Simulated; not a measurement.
# IP2, a composed functional: a self-consistent calculation at fixed positions

Program: an electronic-structure code (development build), plane waves with its own PAW datasets. The cell is a crystal's, with a point defect. It was generated, and needn't be a real material.

## Input

Lengths are in Å, energies in eV and positions fractional. Keys for the starting density, mixing and convergence are left out.

```yaml
crystal:
  lattice:
    - [-0.082184, 3.859481, 3.887083]
    - [3.790433, -0.004495, 3.809394]
    - [3.777204, 3.768562, 0.008734]
  atoms:
    - { symbol: I, position: [0.013982, 0.991252, 0.012499] }
    - { symbol: P, position: [0.454218, 0.516441, 0.485774] }
    - { symbol: P, position: [0.735388, 0.835543, 0.641654] }
kpoints:
  mp_grid: { grid: [4, 4, 4], shift: [0.0, 0.0, 0.5] }
magnetization:
  spin_polarized: false
scf:
  occupations: { method: fermi_dirac }
  lower_state_search: "off"
hamiltonian:
  pseudopotentials: { kind: paw }
  xc: { exchange: r2scan, correlation: pbesol }
basis:
  ecutwfc: 500
```

## Result

- Free energy: -9056.0437 eV per cell, -3018.6812 eV per atom (its zero depends on the PAW datasets)
- Energy extrapolated to zero smearing: -9056.0054 eV per cell
- Valence electrons: 27
- k-points at the start of the run: 32
- Spin: not polarised

Electrons near each atom are the smooth valence density's integral over a sphere (radii in Å: I 1.40, P 1.39). The spheres may overlap, only waves up to 11 Å⁻¹ are summed, and the values aren't ionic charges.

| Atom | Electrons |
|---|---|
| I 1 | 14.94 |
| P 2 | 3.71 |
| P 3 | 3.75 |

Long-wave Fourier components of the smooth valence density, as its integral over the cell times exp(-iG·r), in electrons:

| h k l | d, Å | Re | Im |
|---|---|---|---|
| 1 0 0 | 4.517 | 9.87 | 1.01 |
| 0 1 0 | 4.397 | 11.4 | 3.55 |
| 1 1 1 | 4.390 | 10.7 | -5.09 |
| 0 0 1 | 4.376 | 8.19 | 1.00 |
| 1 1 0 | 3.843 | 12.3 | 1.17 |
| 0 1 1 | 3.824 | 12.0 | -0.71 |
| 1 0 1 | 3.815 | 12.4 | -2.82 |
| 2 1 1 | 2.738 | 11.3 | -0.73 |
| 1 0 -1 | 2.735 | 11.6 | -0.60 |
| 1 -1 0 | 2.735 | 11.3 | -0.09 |
| 1 2 1 | 2.687 | 11.3 | -0.64 |
| 0 1 -1 | 2.678 | 10.6 | -0.13 |
| 1 1 2 | 2.668 | 10.7 | -0.34 |
| 2 1 0 | 2.346 | 6.89 | -1.91 |

This state isn't known to be the ground state.
